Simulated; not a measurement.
# BZrF6, r2SCAN: a self-consistent calculation at fixed positions

Program: an electronic-structure code (development build), plane waves with its own PAW datasets. The cell is a known structure type with other elements put in, at an estimated volume. It was generated, and needn't be a real material.

## Input

Lengths are in Å, energies in eV and positions fractional. Keys for the starting density, mixing and convergence are left out.

```yaml
crystal:
  lattice:
    - [0.0, 3.91318, 3.91318]
    - [3.91318, 0.0, 3.91318]
    - [3.91318, 3.91318, 0.0]
  atoms:
    - { symbol: B, position: [0.0, 0.0, 0.0] }
    - { symbol: Zr, position: [0.5, 0.5, 0.5] }
    - { symbol: F, position: [0.748, 0.252, 0.252] }
    - { symbol: F, position: [0.252, 0.748, 0.252] }
    - { symbol: F, position: [0.252, 0.748, 0.748] }
    - { symbol: F, position: [0.748, 0.252, 0.748] }
    - { symbol: F, position: [0.252, 0.252, 0.748] }
    - { symbol: F, position: [0.748, 0.748, 0.252] }
kpoints:
  mp_grid: { grid: [4, 4, 4], shift: [0.0, 0.0, 0.0] }
magnetization:
  spin_polarized: false
scf:
  occupations: { method: fermi_dirac }
  lower_state_search: "off"
hamiltonian:
  pseudopotentials: { kind: paw }
  xc: r2scan
basis:
  ecutwfc: 500
```

## Result

- Free energy: -9213.2227 eV per cell, -1151.6528 eV per atom (its zero depends on the PAW datasets)
- Energy extrapolated to zero smearing: -9213.1796 eV per cell
- Valence electrons: 57
- k-points at the start of the run: 8
- Spin: not polarised

Electrons near each atom are the smooth valence density's integral over a sphere (radii in Å: B 1.15, Zr 1.40, F 0.96). The spheres may overlap, only waves up to 11 Å⁻¹ are summed, and the values aren't ionic charges.

| Atom | Electrons |
|---|---|
| B 1 | 1.94 |
| Zr 2 | 10.97 |
| F 3 | 6.77 |
| F 4 | 6.77 |
| F 5 | 6.77 |
| F 6 | 6.77 |
| F 7 | 6.77 |
| F 8 | 6.77 |

Long-wave Fourier components of the smooth valence density, as its integral over the cell times exp(-iG·r), in electrons:

| h k l | d, Å | Re | Im |
|---|---|---|---|
| 0 0 1 | 4.519 | -6.90 | 0.00 |
| 0 1 0 | 4.519 | -6.90 | 0.00 |
| 1 0 0 | 4.519 | -6.90 | 0.00 |
| 1 1 1 | 4.519 | -6.90 | 0.00 |
| 0 1 1 | 3.913 | 21.0 | 0.00 |
| 1 0 1 | 3.913 | 21.0 | 0.00 |
| 1 1 0 | 3.913 | 21.0 | 0.00 |
| 0 1 -1 | 2.767 | -4.37 | 0.00 |
| 1 0 -1 | 2.767 | -4.37 | 0.00 |
| 1 1 2 | 2.767 | -4.37 | 0.00 |
| 1 2 1 | 2.767 | -4.37 | 0.00 |
| 1 -1 0 | 2.767 | -4.37 | 0.00 |
| 2 1 1 | 2.767 | -4.37 | 0.00 |
| 0 1 2 | 2.360 | -3.62 | 0.00 |

This state isn't known to be the ground state.
